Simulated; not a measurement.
# I2CH2, r2SCAN: a self-consistent calculation at fixed positions

Program: an electronic-structure code (development build), plane waves with its own PAW datasets. The cell is strained, with displaced atoms. It was generated, and needn't be a real material.

## Input

Lengths are in Å, energies in eV and positions fractional. Keys for the starting density, mixing and convergence are left out.

```yaml
crystal:
  lattice:
    - [-3.742596, 0.001642, 2.412203]
    - [3.752704, 0.00094, 2.427828]
    - [0.004431, 6.648942, 2.423553]
  atoms:
    - { symbol: I, position: [0.103578, 0.106813, 0.270604] }
    - { symbol: I, position: [0.376195, 0.37798, 0.731078] }
    - { symbol: C, position: [0.000558, 0.99834, 0.998205] }
    - { symbol: H, position: [0.765057, 0.988632, 0.003628] }
    - { symbol: H, position: [0.98895, 0.762472, 0.003004] }
kpoints:
  mp_grid: { grid: [5, 5, 3], shift: [0.5, 0.0, 0.0] }
magnetization:
  spin_polarized: false
scf:
  occupations: { method: fermi_dirac }
  lower_state_search: "off"
hamiltonian:
  pseudopotentials: { kind: paw }
  xc: r2scan
basis:
  ecutwfc: 500
```

## Result

- Free energy: -15339.1226 eV per cell, -3067.8245 eV per atom (its zero depends on the PAW datasets)
- Energy extrapolated to zero smearing: -15339.1226 eV per cell
- Valence electrons: 40
- k-points at the start of the run: 38
- Spin: not polarised

Electrons near each atom are the smooth valence density's integral over a sphere (radii in Å: I 1.40, C 1.06, H 0.66). The spheres may overlap, only waves up to 11 Å⁻¹ are summed, and the values aren't ionic charges.

| Atom | Electrons |
|---|---|
| I 1 | 15.11 |
| I 2 | 15.12 |
| C 3 | 4.29 |
| H 4 | 0.96 |
| H 5 | 0.96 |

Long-wave Fourier components of the smooth valence density, as its integral over the cell times exp(-iG·r), in electrons:

| h k l | d, Å | Re | Im |
|---|---|---|---|
| 0 0 1 | 6.648 | 1.56 | 0.02 |
| 0 1 1 | 3.896 | 4.32 | -15.3 |
| 0 1 0 | 3.894 | 4.39 | -15.2 |
| 1 0 1 | 3.882 | 4.59 | -15.4 |
| 1 0 0 | 3.880 | 4.64 | -15.1 |
| 1 -1 0 | 3.748 | 26.6 | 0.33 |
| 0 0 2 | 3.324 | -17.6 | 0.23 |
| 1 -1 1 | 3.265 | 0.30 | -0.04 |
| 1 -1 -1 | 3.264 | 0.10 | -0.10 |
| 0 1 2 | 3.000 | 2.34 | 17.4 |
| 0 1 -1 | 2.998 | 2.04 | 17.4 |
| 1 0 2 | 2.994 | 2.09 | 17.3 |
| 1 0 -1 | 2.991 | 1.78 | 17.4 |
| 1 -1 2 | 2.487 | -14.3 | -0.08 |

This state isn't known to be the ground state.
